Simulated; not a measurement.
# SrPb4Sb2, PBE: a self-consistent calculation at fixed positions

Program: an electronic-structure code (development build), plane waves with its own PAW datasets. The cell is a known structure type with other elements put in, at an estimated volume. It was generated, and needn't be a real material.

## Input

Lengths are in Å, energies in eV and positions fractional. Keys for the starting density, mixing and convergence are left out.

```yaml
crystal:
  lattice:
    - [2.57251, 4.455711, 0.0]
    - [-2.57251, 4.455711, 0.0]
    - [0.0, -2.970474, 8.963319]
  atoms:
    - { symbol: Sr, position: [0.0, 0.0, 0.0] }
    - { symbol: Pb, position: [0.14196, 0.14196, 0.42588] }
    - { symbol: Pb, position: [0.85804, 0.85804, 0.57412] }
    - { symbol: Pb, position: [0.43411, 0.43411, 0.30233] }
    - { symbol: Pb, position: [0.56589, 0.56589, 0.69767] }
    - { symbol: Sb, position: [0.25634, 0.25634, 0.76902] }
    - { symbol: Sb, position: [0.74366, 0.74366, 0.23098] }
kpoints:
  mp_grid: { grid: [4, 4, 2], shift: [0.5, 0.5, 0.5] }
magnetization:
  spin_polarized: false
scf:
  occupations: { method: fermi_dirac }
  lower_state_search: "off"
hamiltonian:
  pseudopotentials: { kind: paw }
  xc: pbe
basis:
  ecutwfc: 420
```

## Result

- Free energy: -64138.7643 eV per cell, -9162.6806 eV per atom (its zero depends on the PAW datasets)
- Energy extrapolated to zero smearing: -64138.6969 eV per cell
- Valence electrons: 96
- k-points at the start of the run: 10
- Spin: not polarised

Electrons near each atom are the smooth valence density's integral over a sphere (radii in Å: Sr 1.40, Pb 1.40, Sb 1.40). The spheres may overlap, only waves up to 11 Å⁻¹ are summed, and the values aren't ionic charges.

| Atom | Electrons |
|---|---|
| Sr 1 | 7.97 |
| Pb 2 | 12.09 |
| Pb 3 | 12.09 |
| Pb 4 | 12.09 |
| Pb 5 | 12.09 |
| Sb 6 | 13.15 |
| Sb 7 | 13.15 |

Long-wave Fourier components of the smooth valence density, as its integral over the cell times exp(-iG·r), in electrons:

| h k l | d, Å | Re | Im |
|---|---|---|---|
| 0 0 1 | 8.963 | -19.1 | 0.00 |
| 0 0 2 | 4.482 | -19.8 | 0.00 |
| 0 1 0 | 4.396 | -0.28 | 0.00 |
| 1 0 0 | 4.396 | -0.28 | 0.00 |
| 1 1 -1 | 4.396 | -0.27 | 0.00 |
| 0 1 -1 | 4.229 | -6.87 | 0.00 |
| 1 0 -1 | 4.229 | -6.87 | 0.00 |
| 1 1 0 | 4.229 | -6.84 | 0.00 |
| 0 1 1 | 3.714 | 8.18 | 0.00 |
| 1 0 1 | 3.714 | 8.18 | 0.00 |
| 1 1 -2 | 3.714 | 8.23 | 0.00 |
| 0 1 -2 | 3.431 | 5.19 | 0.00 |
| 1 0 -2 | 3.431 | 5.19 | 0.00 |
| 1 1 1 | 3.431 | 5.22 | 0.00 |

This state isn't known to be the ground state.
